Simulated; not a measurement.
# Sn2O8Ir4, r2SCAN: a self-consistent calculation at fixed positions

Program: an electronic-structure code (development build), plane waves with its own PAW datasets. The cell is a known structure type with other elements put in, at an estimated volume. It was generated, and needn't be a real material.

## Input

Lengths are in Å, energies in eV and positions fractional. Keys for the starting density, mixing and convergence are left out.

```yaml
crystal:
  lattice:
    - [0.0, 4.451923, 4.451923]
    - [4.451923, 0.0, 4.451923]
    - [4.451923, 4.451923, 0.0]
  atoms:
    - { symbol: Sn, position: [0.0, 0.0, 0.0] }
    - { symbol: Sn, position: [0.25, 0.25, 0.25] }
    - { symbol: O, position: [0.375, 0.375, 0.375] }
    - { symbol: O, position: [0.375, 0.875, 0.875] }
    - { symbol: O, position: [0.375, 0.375, 0.875] }
    - { symbol: O, position: [0.875, 0.375, 0.875] }
    - { symbol: O, position: [0.875, 0.375, 0.375] }
    - { symbol: O, position: [0.875, 0.875, 0.875] }
    - { symbol: O, position: [0.375, 0.875, 0.375] }
    - { symbol: O, position: [0.875, 0.875, 0.375] }
    - { symbol: Ir, position: [0.625, 0.625, 0.625] }
    - { symbol: Ir, position: [0.125, 0.625, 0.625] }
    - { symbol: Ir, position: [0.625, 0.625, 0.125] }
    - { symbol: Ir, position: [0.625, 0.125, 0.625] }
kpoints:
  mp_grid: { grid: [4, 4, 4], shift: [0.0, 0.0, 0.0] }
magnetization:
  spin_polarized: false
scf:
  occupations: { method: fermi_dirac }
  lower_state_search: "off"
hamiltonian:
  pseudopotentials: { kind: paw }
  xc: r2scan
basis:
  ecutwfc: 500
```

## Result

- Free energy: -64403.4874 eV per cell, -4600.2491 eV per atom (its zero depends on the PAW datasets)
- Energy extrapolated to zero smearing: -64403.4174 eV per cell
- Valence electrons: 144
- k-points at the start of the run: 8
- Spin: not polarised

Electrons near each atom are the smooth valence density's integral over a sphere (radii in Å: Sn 1.40, O 0.95, Ir 1.40). The spheres may overlap, only waves up to 11 Å⁻¹ are summed, and the values aren't ionic charges.

| Atom | Electrons |
|---|---|
| Sn 1 | 13.07 |
| Sn 2 | 13.07 |
| O 3 | 5.72 |
| O 4 | 5.72 |
| O 5 | 5.72 |
| O 6 | 5.72 |
| O 7 | 5.72 |
| O 8 | 5.72 |
| O 9 | 5.72 |
| O 10 | 5.72 |
| Ir 11 | 15.75 |
| Ir 12 | 15.75 |
| Ir 13 | 15.75 |
| Ir 14 | 15.75 |

Long-wave Fourier components of the smooth valence density, as its integral over the cell times exp(-iG·r), in electrons:

| h k l | d, Å | Re | Im |
|---|---|---|---|
| 0 0 1 | 5.141 | -8.54 | 8.54 |
| 0 1 0 | 5.141 | -8.54 | 8.54 |
| 1 0 0 | 5.141 | -8.54 | 8.54 |
| 1 1 1 | 5.141 | -8.54 | -8.54 |
| 1 2 1 | 3.148 | 16.7 | 0.00 |
| 2 1 1 | 3.148 | 16.7 | 0.00 |
| 0 1 -1 | 3.148 | 16.7 | 0.00 |
| 1 0 -1 | 3.148 | 16.7 | 0.00 |
| 1 1 2 | 3.148 | 16.7 | 0.00 |
| 1 -1 0 | 3.148 | 16.7 | 0.00 |
| 0 1 2 | 2.685 | 19.9 | 19.9 |
| 0 2 1 | 2.685 | 19.9 | 19.9 |
| 1 0 2 | 2.685 | 19.9 | 19.9 |
| 1 1 -1 | 2.685 | 19.9 | -19.9 |

This state isn't known to be the ground state.
